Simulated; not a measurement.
# Bi2PbTe2Sb2, r2SCAN0: a self-consistent calculation at fixed positions

Program: an electronic-structure code (development build), plane waves with its own PAW datasets. The cell is a known structure type with other elements put in, at an estimated volume. It was generated, and needn't be a real material.

## Input

Lengths are in Å, energies in eV and positions fractional. Keys for the starting density, mixing and convergence are left out.

```yaml
crystal:
  lattice:
    - [2.180219, 3.776244, 0.0]
    - [-2.180219, 3.776244, 0.0]
    - [0.0, -2.517496, 13.755949]
  atoms:
    - { symbol: Bi, position: [0.58139, 0.58139, 0.74417] }
    - { symbol: Bi, position: [0.41861, 0.41861, 0.25583] }
    - { symbol: Pb, position: [0.0, 0.0, 0.0] }
    - { symbol: Te, position: [0.87066, 0.87066, 0.61198] }
    - { symbol: Te, position: [0.12934, 0.12934, 0.38802] }
    - { symbol: Sb, position: [0.29134, 0.29134, 0.87402] }
    - { symbol: Sb, position: [0.70866, 0.70866, 0.12598] }
kpoints:
  mp_grid: { grid: [3, 3, 1], shift: [0, 0, 0] }
magnetization:
  spin_polarized: false
scf:
  occupations: { method: fermi_dirac, width: 0.0196 }
hamiltonian:
  pseudopotentials: { kind: paw }
  xc: r2scan0
basis:
  ecutwfc: 500
```

## Result

The hybrid ran on the mesh above. Its free energy and density were then corrected to a 5×5×2 mesh, by adding the change that an r2SCAN run showed between the two meshes.

- Free energy: -63722.4608 eV per cell, -9103.2087 eV per atom (its zero depends on the PAW datasets)
- Valence electrons: 106
- k-points at the start of the run: 4
- Spin: not polarised

Electrons near each atom are the smooth valence density's integral over a sphere (radii in Å: Bi 1.40, Pb 1.40, Te 1.40, Sb 1.40). The spheres may overlap, only waves up to 11 Å⁻¹ are summed, and the values aren't ionic charges.

| Atom | Electrons |
|---|---|
| Bi 1 | 12.72 |
| Bi 2 | 12.72 |
| Pb 3 | 12.02 |
| Te 4 | 14.00 |
| Te 5 | 14.00 |
| Sb 6 | 13.15 |
| Sb 7 | 13.15 |

Long-wave Fourier components of the smooth valence density, as its integral over the cell times exp(-iG·r), in electrons:

| h k l | d, Å | Re | Im |
|---|---|---|---|
| 0 0 1 | 13.756 | 9.16 | 0.00 |
| 0 0 2 | 6.878 | -9.32 | 0.00 |
| 0 0 3 | 4.585 | 8.73 | 0.00 |
| 1 1 -1 | 3.760 | 2.21 | 0.00 |
| 0 1 0 | 3.760 | 2.22 | 0.00 |
| 1 0 0 | 3.760 | 2.22 | 0.00 |
| 1 1 0 | 3.715 | -0.27 | 0.00 |
| 0 1 -1 | 3.715 | -0.26 | 0.00 |
| 1 0 -1 | 3.715 | -0.26 | 0.00 |
| 1 1 -2 | 3.546 | -10.7 | 0.00 |
| 0 1 1 | 3.546 | -10.7 | 0.00 |
| 1 0 1 | 3.546 | -10.7 | 0.00 |
| 0 0 4 | 3.439 | -13.3 | 0.00 |
| 1 1 1 | 3.434 | -8.23 | 0.00 |

This state isn't known to be the ground state.
